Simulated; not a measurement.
# Li4P8, PBE: a self-consistent calculation at fixed positions

Program: an electronic-structure code (development build), plane waves with its own PAW datasets. The cell is a slab in vacuum. It was generated, and needn't be a real material.

## Input

Lengths are in Å, energies in eV and positions fractional. Keys for the starting density, mixing and convergence are left out.

```yaml
crystal:
  lattice:
    - [6.511067, 0.0, 0.0]
    - [0.221876, 7.630568, 0.0]
    - [0.0, 0.0, 11.70388]
  atoms:
    - { symbol: Li, position: [0.248177, 0.138869, 0.236892] }
    - { symbol: Li, position: [0.742895, 0.890869, 0.076887] }
    - { symbol: Li, position: [0.751358, 0.394363, 0.230965] }
    - { symbol: Li, position: [0.247958, 0.622299, 0.076011] }
    - { symbol: P, position: [0.35002, 0.436319, 0.24175] }
    - { symbol: P, position: [0.644772, 0.5686, 0.076996] }
    - { symbol: P, position: [0.848197, 0.085321, 0.240461] }
    - { symbol: P, position: [0.149587, 0.937544, 0.082243] }
    - { symbol: P, position: [0.026617, 0.335589, 0.077986] }
    - { symbol: P, position: [0.970289, 0.687458, 0.23797] }
    - { symbol: P, position: [0.526685, 0.179437, 0.081131] }
    - { symbol: P, position: [0.469128, 0.84117, 0.240411] }
kpoints:
  mp_grid: { grid: [3, 3, 1], shift: [0.5, 0.5, 0.0] }
magnetization:
  spin_polarized: false
scf:
  occupations: { method: fermi_dirac }
  lower_state_search: "off"
hamiltonian:
  pseudopotentials: { kind: paw }
  xc: pbe
basis:
  ecutwfc: 420
```

## Result

- Free energy: -6856.9557 eV per cell, -571.4130 eV per atom (its zero depends on the PAW datasets)
- Energy extrapolated to zero smearing: -6856.7993 eV per cell
- Valence electrons: 52
- k-points at the start of the run: 5
- Spin: not polarised

Electrons near each atom are the smooth valence density's integral over a sphere (radii in Å: Li 1.40, P 1.39). The spheres may overlap, only waves up to 11 Å⁻¹ are summed, and the values aren't ionic charges.

| Atom | Electrons |
|---|---|
| Li 1 | 2.91 |
| Li 2 | 2.78 |
| Li 3 | 2.97 |
| Li 4 | 2.82 |
| P 5 | 4.02 |
| P 6 | 4.03 |
| P 7 | 4.01 |
| P 8 | 4.02 |
| P 9 | 3.95 |
| P 10 | 3.92 |
| P 11 | 3.95 |
| P 12 | 3.92 |

Long-wave Fourier components of the smooth valence density, as its integral over the cell times exp(-iG·r), in electrons:

| h k l | d, Å | Re | Im |
|---|---|---|---|
| 0 0 1 | 11.704 | 23.2 | -35.9 |
| 0 1 0 | 7.631 | -0.13 | -0.58 |
| 1 0 0 | 6.508 | -0.18 | -0.08 |
| 0 1 1 | 6.392 | -0.58 | -0.67 |
| 0 1 -1 | 6.392 | -0.02 | -0.45 |
| 0 0 2 | 5.852 | -8.99 | -20.0 |
| 1 0 1 | 5.688 | -0.19 | 0.18 |
| 1 0 -1 | 5.688 | 0.04 | 0.03 |
| 1 1 0 | 5.024 | 0.99 | 0.02 |
| 1 -1 0 | 4.882 | 0.81 | -0.02 |
| 0 1 2 | 4.644 | -0.60 | 0.51 |
| 0 1 -2 | 4.644 | 0.00 | 0.32 |
| 1 1 1 | 4.617 | 1.03 | -1.56 |
| 1 1 -1 | 4.617 | -0.04 | -0.25 |

This state isn't known to be the ground state.
